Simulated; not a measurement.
# Nb2Au4Se8K2, r2SCAN: a self-consistent calculation at fixed positions

Program: an electronic-structure code (development build), plane waves with its own PAW datasets. The cell is a known structure type with other elements put in, at an estimated volume. It was generated, and needn't be a real material.

## Input

Lengths are in Å, energies in eV and positions fractional. Keys for the starting density, mixing and convergence are left out.

```yaml
crystal:
  lattice:
    - [-7.699012, 0.0, 0.0]
    - [0.0, 0.0, 5.703009]
    - [0.0, 9.46188, 2.851505]
  atoms:
    - { symbol: Nb, position: [0.75, 0.38882, 0.22198] }
    - { symbol: Nb, position: [0.25, 0.6108, 0.77802] }
    - { symbol: Au, position: [0.0, 0.47897, 0.0] }
    - { symbol: Au, position: [0.5, 0.47897, 0.0] }
    - { symbol: Se, position: [0.75, 0.74251, 0.00736] }
    - { symbol: Se, position: [0.25, 0.74987, 0.99264] }
    - { symbol: K, position: [0.75, 0.92936, 0.63428] }
    - { symbol: K, position: [0.25, 0.56364, 0.36572] }
    - { symbol: Se, position: [0.75, 0.53668, 0.42704] }
    - { symbol: Se, position: [0.25, 0.96372, 0.57296] }
    - { symbol: Au, position: [0.75, 0.89225, 0.2155] }
    - { symbol: Au, position: [0.25, 0.10775, 0.7845] }
    - { symbol: Se, position: [0.00761, 0.14145, 0.21846] }
    - { symbol: Se, position: [0.99239, 0.35991, 0.78154] }
    - { symbol: Se, position: [0.49239, 0.14145, 0.21846] }
    - { symbol: Se, position: [0.50761, 0.35991, 0.78154] }
kpoints:
  mp_grid: { grid: [3, 4, 2], shift: [0.0, 0.0, 0.5] }
magnetization:
  spin_polarized: false
scf:
  occupations: { method: fermi_dirac, width: 0.019 }
  lower_state_search: "off"
hamiltonian:
  pseudopotentials: { kind: paw }
  xc: r2scan
basis:
  ecutwfc: 500
```

## Result

- Free energy: -108700.6618 eV per cell, -6793.7914 eV per atom (its zero depends on the PAW datasets)
- Energy extrapolated to zero smearing: -108700.6618 eV per cell
- Valence electrons: 248
- k-points at the start of the run: 8
- Spin: not polarised

Electrons near each atom are the smooth valence density's integral over a sphere (radii in Å: Nb 1.40, Au 1.40, Se 1.40, K 1.40). The spheres may overlap, only waves up to 11 Å⁻¹ are summed, and the values aren't ionic charges.

| Atom | Electrons |
|---|---|
| Nb 1 | 11.61 |
| Nb 2 | 11.61 |
| Au 3 | 18.22 |
| Au 4 | 18.22 |
| Se 5 | 15.38 |
| Se 6 | 15.38 |
| K 7 | 7.80 |
| K 8 | 7.80 |
| Se 9 | 15.20 |
| Se 10 | 15.20 |
| Au 11 | 18.21 |
| Au 12 | 18.21 |
| Se 13 | 15.29 |
| Se 14 | 15.29 |
| Se 15 | 15.29 |
| Se 16 | 15.29 |

Long-wave Fourier components of the smooth valence density, as its integral over the cell times exp(-iG·r), in electrons:

| h k l | d, Å | Re | Im |
|---|---|---|---|
| 0 0 1 | 9.462 | 52.1 | 0.00 |
| 1 0 1 | 5.972 | 53.9 | 0.00 |
| 1 0 -1 | 5.972 | -53.9 | 0.00 |
| 0 1 0 | 5.460 | -23.7 | -7.55 |
| 0 1 1 | 5.460 | -23.7 | -7.55 |
| 0 0 2 | 4.731 | -23.2 | 0.00 |
| 1 1 0 | 4.454 | -7.14 | -16.2 |
| 1 1 1 | 4.454 | 7.14 | 16.2 |
| 1 -1 0 | 4.454 | 7.14 | -16.2 |
| 1 -1 -1 | 4.454 | -7.14 | 16.2 |
| 0 1 -1 | 4.230 | -33.3 | 17.7 |
| 0 1 2 | 4.230 | -33.3 | 17.7 |
| 1 0 2 | 4.031 | 11.5 | 0.00 |
| 1 0 -2 | 4.031 | -11.5 | 0.00 |

This state isn't known to be the ground state.
